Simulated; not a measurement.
# Zn3Lu, a composed functional: a self-consistent calculation at fixed positions

Program: an electronic-structure code (development build), plane waves with its own PAW datasets. The cell is a known structure type with other elements put in, at an estimated volume. It was generated, and needn't be a real material.

## Input

Lengths are in Å, energies in eV and positions fractional. Keys for the starting density, mixing and convergence are left out.

```yaml
crystal:
  lattice:
    - [4.165734, 0.0, 0.0]
    - [0.0, 4.165734, 0.0]
    - [0.0, 0.0, 4.165734]
  atoms:
    - { symbol: Zn, position: [0.0, 0.5, 0.5] }
    - { symbol: Zn, position: [0.5, 0.0, 0.5] }
    - { symbol: Zn, position: [0.5, 0.5, 0.0] }
    - { symbol: Lu, position: [0.0, 0.0, 0.0] }
kpoints:
  mp_grid: { grid: [3, 3, 3], shift: [0, 0, 0] }
magnetization:
  spin_polarized: false
scf:
  occupations: { method: fermi_dirac }
hamiltonian:
  pseudopotentials: { kind: paw }
  xc: { preset: r2scan0, exx: 0.178 }
basis:
  ecutwfc: 500
```

## Result

The hybrid ran on the mesh above. Its free energy and density were then corrected to a 4×4×4 mesh, by adding the change that an r2SCAN run showed between the two meshes.

- Free energy: -24715.0057 eV per cell, -6178.7514 eV per atom (its zero depends on the PAW datasets)
- Valence electrons: 61
- k-points at the start of the run: 4
- Spin: not polarised

Electrons near each atom are the smooth valence density's integral over a sphere (radii in Å: Zn 1.40, Lu 1.40). The spheres may overlap, only waves up to 11 Å⁻¹ are summed, and the values aren't ionic charges.

| Atom | Electrons |
|---|---|
| Zn 1 | 11.27 |
| Zn 2 | 11.27 |
| Zn 3 | 11.27 |
| Lu 4 | 22.88 |

Long-wave Fourier components of the smooth valence density, as its integral over the cell times exp(-iG·r), in electrons:

| h k l | d, Å | Re | Im |
|---|---|---|---|
| 0 0 1 | 4.166 | 10.3 | 0.00 |
| 0 1 0 | 4.166 | 10.3 | 0.00 |
| 1 0 0 | 4.166 | 10.3 | 0.00 |
| 0 1 1 | 2.946 | 8.54 | 0.00 |
| 0 1 -1 | 2.946 | 8.54 | 0.00 |
| 1 0 1 | 2.946 | 8.54 | 0.00 |
| 1 0 -1 | 2.946 | 8.54 | 0.00 |
| 1 1 0 | 2.946 | 8.54 | 0.00 |
| 1 -1 0 | 2.946 | 8.54 | 0.00 |
| 1 1 1 | 2.405 | 36.8 | 0.00 |
| 1 1 -1 | 2.405 | 36.8 | 0.00 |
| 1 -1 1 | 2.405 | 36.8 | 0.00 |
| 1 -1 -1 | 2.405 | 36.8 | 0.00 |
| 0 0 2 | 2.083 | 32.9 | 0.00 |

This state isn't known to be the ground state.
